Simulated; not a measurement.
# Nb2F6Hf2, r2SCAN: a self-consistent calculation at fixed positions

Program: an electronic-structure code (development build), plane waves with its own PAW datasets. The cell is a known structure type with other elements put in, at an estimated volume. It was generated, and needn't be a real material.

## Input

Lengths are in Å, energies in eV and positions fractional. Keys for the starting density, mixing and convergence are left out.

```yaml
crystal:
  lattice:
    - [5.684428, 0.0, 0.0]
    - [-2.842214, 4.922869, 0.0]
    - [-2.842214, 1.640953, 5.10227]
  atoms:
    - { symbol: Nb, position: [0.0, 0.0, 0.0] }
    - { symbol: Nb, position: [0.5, 0.5, 0.5] }
    - { symbol: F, position: [0.1036, 0.306, 0.1581] }
    - { symbol: F, position: [0.694, 0.6395, 0.1581] }
    - { symbol: F, position: [0.3605, 0.8964, 0.1581] }
    - { symbol: F, position: [0.194, 0.3964, 0.6581] }
    - { symbol: F, position: [0.8605, 0.806, 0.6581] }
    - { symbol: F, position: [0.6036, 0.1395, 0.6581] }
    - { symbol: Hf, position: [0.225, 0.775, 0.675] }
    - { symbol: Hf, position: [0.725, 0.275, 0.175] }
kpoints:
  mp_grid: { grid: [4, 4, 4], shift: [0.0, 0.0, 0.5] }
magnetization:
  spin_polarized: false
scf:
  occupations: { method: fermi_dirac }
  lower_state_search: "off"
hamiltonian:
  pseudopotentials: { kind: paw }
  xc: r2scan
basis:
  ecutwfc: 500
```

## Result

- Free energy: -45448.0078 eV per cell, -4544.8008 eV per atom (its zero depends on the PAW datasets)
- Energy extrapolated to zero smearing: -45447.8749 eV per cell
- Valence electrons: 120
- k-points at the start of the run: 10
- Spin: not polarised

Electrons near each atom are the smooth valence density's integral over a sphere (radii in Å: Nb 1.40, F 0.96, Hf 1.40). The spheres may overlap, only waves up to 11 Å⁻¹ are summed, and the values aren't ionic charges.

| Atom | Electrons |
|---|---|
| Nb 1 | 11.42 |
| Nb 2 | 11.42 |
| F 3 | 6.80 |
| F 4 | 6.80 |
| F 5 | 6.80 |
| F 6 | 6.80 |
| F 7 | 6.80 |
| F 8 | 6.80 |
| Hf 9 | 23.93 |
| Hf 10 | 23.93 |

Long-wave Fourier components of the smooth valence density, as its integral over the cell times exp(-iG·r), in electrons:

| h k l | d, Å | Re | Im |
|---|---|---|---|
| 0 1 1 | 4.140 | -17.8 | -8.16 |
| 1 -1 0 | 4.140 | -17.8 | -8.16 |
| 1 0 -1 | 4.140 | -17.8 | 8.16 |
| 0 1 -1 | 3.021 | 36.5 | -19.5 |
| 1 0 1 | 3.021 | 36.5 | 19.5 |
| 1 -1 -2 | 3.021 | 36.5 | -19.5 |
| 1 1 0 | 2.842 | 31.8 | 0.00 |
| 1 -2 -1 | 2.842 | 31.8 | 0.00 |
| 2 -1 -1 | 2.842 | 31.8 | 0.00 |
| 0 0 2 | 2.551 | -18.7 | -52.1 |
| 1 -2 0 | 2.483 | -19.4 | -12.6 |
| 1 1 1 | 2.483 | -19.4 | -12.6 |
| 1 1 -1 | 2.483 | 19.4 | -12.6 |
| 1 -2 -2 | 2.483 | 19.4 | -12.6 |

This state isn't known to be the ground state.
